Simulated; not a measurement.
# Cu4Ga4O8, r2SCAN: a self-consistent calculation at fixed positions

Program: an electronic-structure code (development build), plane waves with its own PAW datasets. The cell matches entry 4342352 of the Crystallography Open Database, at 1.042 times its volume per atom.

## Input

Lengths are in Å, energies in eV and positions fractional. Keys for the starting density, mixing and convergence are left out.

```yaml
crystal:
  lattice:
    - [5.53505826, 0.0, 0.0]
    - [0.0, 6.70094993, 0.0]
    - [0.0, 0.0, 5.34663449]
  atoms:
    - { symbol: Cu, position: [0.4414, 0.1285, 0.5046] }
    - { symbol: Cu, position: [0.5586, 0.8715, 0.0046] }
    - { symbol: Cu, position: [0.0586, 0.6285, 0.0046] }
    - { symbol: Cu, position: [0.9414, 0.3715, 0.5046] }
    - { symbol: Ga, position: [0.0782, 0.1233, 0.0] }
    - { symbol: Ga, position: [0.9218, 0.8767, 0.5] }
    - { symbol: Ga, position: [0.4218, 0.6233, 0.5] }
    - { symbol: Ga, position: [0.5782, 0.3767, 0.0] }
    - { symbol: O, position: [0.4071, 0.1408, 0.9094] }
    - { symbol: O, position: [0.5929, 0.8592, 0.4094] }
    - { symbol: O, position: [0.0929, 0.6408, 0.4094] }
    - { symbol: O, position: [0.9071, 0.3592, 0.9094] }
    - { symbol: O, position: [0.4418, 0.6002, 0.8488] }
    - { symbol: O, position: [0.5582, 0.3998, 0.3488] }
    - { symbol: O, position: [0.0582, 0.1002, 0.3488] }
    - { symbol: O, position: [0.9418, 0.8998, 0.8488] }
kpoints:
  mp_grid: { grid: [3, 3, 4], shift: [0.5, 0.5, 0.0] }
magnetization:
  spin_polarized: false
scf:
  occupations: { method: fermi_dirac }
  lower_state_search: "off"
hamiltonian:
  pseudopotentials: { kind: paw }
  xc: r2scan
basis:
  ecutwfc: 500
```

## Result

- Free energy: -46234.9630 eV per cell, -2889.6852 eV per atom (its zero depends on the PAW datasets)
- Energy extrapolated to zero smearing: -46234.9138 eV per cell
- Valence electrons: 176
- k-points at the start of the run: 12
- Spin: not polarised

Electrons near each atom are the smooth valence density's integral over a sphere (radii in Å: Cu 1.40, Ga 1.40, O 0.95). The spheres may overlap, only waves up to 11 Å⁻¹ are summed, and the values aren't ionic charges.

| Atom | Electrons |
|---|---|
| Cu 1 | 18.45 |
| Cu 2 | 18.45 |
| Cu 3 | 18.45 |
| Cu 4 | 18.45 |
| Ga 5 | 12.99 |
| Ga 6 | 12.99 |
| Ga 7 | 12.99 |
| Ga 8 | 12.99 |
| O 9 | 5.74 |
| O 10 | 5.74 |
| O 11 | 5.74 |
| O 12 | 5.74 |
| O 13 | 5.74 |
| O 14 | 5.74 |
| O 15 | 5.74 |
| O 16 | 5.74 |

Long-wave Fourier components of the smooth valence density, as the integral over the cell of the density times exp(-iG·r), in electrons:

| h k l | d, Å | Re | Im |
|---|---|---|---|
| 1 1 0 | 4.268 | -11.5 | 0.00 |
| 1 -1 0 | 4.268 | -11.5 | 0.00 |
| 0 1 1 | 4.179 | 0.06 | 11.9 |
| 0 1 -1 | 4.179 | -0.06 | 11.9 |
| 0 2 0 | 3.350 | 0.23 | 0.00 |
| 1 1 1 | 3.335 | -0.52 | 0.02 |
| 1 1 -1 | 3.335 | 0.52 | 0.02 |
| 1 -1 1 | 3.335 | -0.52 | 0.02 |
| 1 -1 -1 | 3.335 | 0.52 | 0.02 |
| 1 2 0 | 2.866 | -52.6 | 0.00 |
| 1 -2 0 | 2.866 | 52.6 | 0.00 |
| 2 0 0 | 2.768 | 80.3 | 0.00 |
| 0 0 2 | 2.673 | 90.6 | 27.6 |
| 2 1 0 | 2.558 | 12.3 | 0.00 |

This state isn't known to be the ground state.
